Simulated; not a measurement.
# O8P2Li2Fe2, PBE: a self-consistent calculation at fixed positions

Program: an electronic-structure code (development build), plane waves with its own PAW datasets. The cell is a crystal's, with a point defect. It was generated, and needn't be a real material.

## Input

Lengths are in Å, energies in eV and positions fractional. Keys for the starting density, mixing and convergence are left out.

```yaml
crystal:
  lattice:
    - [2.63675, 4.1809, -0.041708]
    - [2.588066, -4.148334, -0.111437]
    - [0.170761, -0.052009, -5.749937]
  atoms:
    - { symbol: O, position: [0.682405, 0.739127, 0.74643] }
    - { symbol: O, position: [0.30445, 0.250885, 0.2433] }
    - { symbol: P, position: [0.766908, 0.699444, 0.266213] }
    - { symbol: O, position: [0.220938, 0.318038, 0.739575] }
    - { symbol: Li, position: [0.665864, 0.309714, 0.74592] }
    - { symbol: Li, position: [0.297432, 0.662808, 0.263434] }
    - { symbol: Fe, position: [0.990655, 0.993771, 0.003033] }
    - { symbol: Fe, position: [0.006642, 0.00257, 0.513659] }
    - { symbol: P, position: [0.360532, 0.661032, 0.746729] }
    - { symbol: O, position: [0.674909, 0.351225, 0.244357] }
    - { symbol: O, position: [0.252264, 0.75933, 0.951991] }
    - { symbol: O, position: [0.768195, 0.237698, 0.449092] }
    - { symbol: O, position: [0.741076, 0.247503, 0.029037] }
    - { symbol: O, position: [0.257338, 0.772874, 0.532369] }
kpoints:
  mp_grid: { grid: [4, 4, 3], shift: [0.0, 0.0, 0.5] }
magnetization:
  spin_polarized: false
scf:
  occupations: { method: fermi_dirac }
  lower_state_search: "off"
hamiltonian:
  pseudopotentials: { kind: paw }
  xc: pbe
basis:
  ecutwfc: 420
```

## Result

- Free energy: -15409.9843 eV per cell, -1100.7132 eV per atom (its zero depends on the PAW datasets)
- Energy extrapolated to zero smearing: -15409.8654 eV per cell
- Valence electrons: 96
- k-points at the start of the run: 26
- Spin: not polarised

Electrons near each atom are the smooth valence density's integral over a sphere (radii in Å: O 0.95, P 1.39, Li 1.40, Fe 1.40). The spheres may overlap, only waves up to 11 Å⁻¹ are summed, and the values aren't ionic charges.

| Atom | Electrons |
|---|---|
| O 1 | 6.03 |
| O 2 | 5.58 |
| P 3 | 6.38 |
| O 4 | 5.99 |
| Li 5 | 4.02 |
| Li 6 | 4.36 |
| Fe 7 | 16.15 |
| Fe 8 | 16.40 |
| P 9 | 10.92 |
| O 10 | 6.04 |
| O 11 | 5.99 |
| O 12 | 5.73 |
| O 13 | 5.71 |
| O 14 | 6.00 |

Long-wave Fourier components of the smooth valence density, as its integral over the cell times exp(-iG·r), in electrons:

| h k l | d, Å | Re | Im |
|---|---|---|---|
| 0 0 1 | 5.742 | -0.68 | 0.97 |
| 1 0 0 | 4.447 | 18.3 | -0.26 |
| 0 1 0 | 4.396 | 18.4 | -3.02 |
| 1 -1 0 | 4.164 | 16.6 | 0.02 |
| 0 1 1 | 3.595 | -9.89 | 0.89 |
| 1 0 1 | 3.588 | 4.33 | 2.67 |
| 1 0 -1 | 3.449 | -5.42 | 0.57 |
| 1 -1 -1 | 3.400 | 8.74 | -4.54 |
| 0 1 -1 | 3.395 | 8.83 | -1.03 |
| 1 -1 1 | 3.342 | -9.34 | 3.15 |
| 0 0 2 | 2.871 | 13.8 | -1.48 |
| 1 1 0 | 2.609 | 32.3 | -0.20 |
| 0 1 2 | 2.472 | 26.2 | 3.12 |
| 2 -1 0 | 2.464 | 25.0 | -1.15 |

This state isn't known to be the ground state.
